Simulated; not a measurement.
# GaAg2Pr, r2SCAN: a self-consistent calculation at fixed positions

Program: an electronic-structure code (development build), plane waves with its own PAW datasets. The cell is a known structure type with other elements put in, then strained and with its atoms displaced. It was generated, and needn't be a real material.

## Input

Lengths are in Å, energies in eV and positions fractional. Keys for the starting density, mixing and convergence are left out.

```yaml
crystal:
  lattice:
    - [0.007459, 3.497047, 3.47976]
    - [3.475327, -0.037594, 3.524812]
    - [3.473219, 3.539991, -0.035485]
  atoms:
    - { symbol: Ga, position: [0.016995, 0.982683, 0.986112] }
    - { symbol: Ag, position: [0.243845, 0.244528, 0.254451] }
    - { symbol: Ag, position: [0.746825, 0.741766, 0.75187] }
    - { symbol: Pr, position: [0.493579, 0.499636, 0.504122] }
kpoints:
  mp_grid: { grid: [5, 5, 5], shift: [0.0, 0.0, 0.0] }
magnetization:
  spin_polarized: false
scf:
  occupations: { method: tetrahedron }
  lower_state_search: standard
hamiltonian:
  pseudopotentials: { kind: paw }
  xc: r2scan
basis:
  ecutwfc: 500
```

## Result

- Free energy: -25946.2589 eV per cell, -6486.5647 eV per atom (its zero depends on the PAW datasets)
- Valence electrons: 64
- k-points at the start of the run: 63
- Spin: not polarised

Electrons near each atom are the smooth valence density's integral over a sphere (radii in Å: Ga 1.40, Ag 1.40, Pr 1.40). The spheres may overlap, only waves up to 11 Å⁻¹ are summed, and the values aren't ionic charges.

| Atom | Electrons |
|---|---|
| Ga 1 | 11.83 |
| Ag 2 | 18.11 |
| Ag 3 | 18.12 |
| Pr 4 | 10.40 |

Long-wave Fourier components of the smooth valence density, as its integral over the cell times exp(-iG·r), in electrons:

| h k l | d, Å | Re | Im |
|---|---|---|---|
| 0 1 0 | 4.084 | 2.30 | 1.12 |
| 0 0 1 | 4.080 | 2.35 | 1.13 |
| 1 1 1 | 4.027 | 2.86 | 0.82 |
| 1 0 0 | 4.015 | 2.91 | -1.42 |
| 1 0 1 | 3.537 | -11.4 | -0.36 |
| 1 1 0 | 3.519 | -11.3 | -1.72 |
| 0 1 1 | 3.470 | -11.5 | 1.09 |
| 0 1 -1 | 2.524 | 34.1 | 1.67 |
| 1 1 2 | 2.479 | 33.4 | 2.08 |
| 1 -1 0 | 2.475 | 33.3 | -1.86 |
| 1 2 1 | 2.474 | 33.2 | 3.70 |
| 1 0 -1 | 2.468 | 33.2 | -0.23 |
| 2 1 1 | 2.467 | 33.3 | 1.83 |
| 1 0 2 | 2.142 | 4.45 | 0.53 |

This state isn't known to be the ground state.
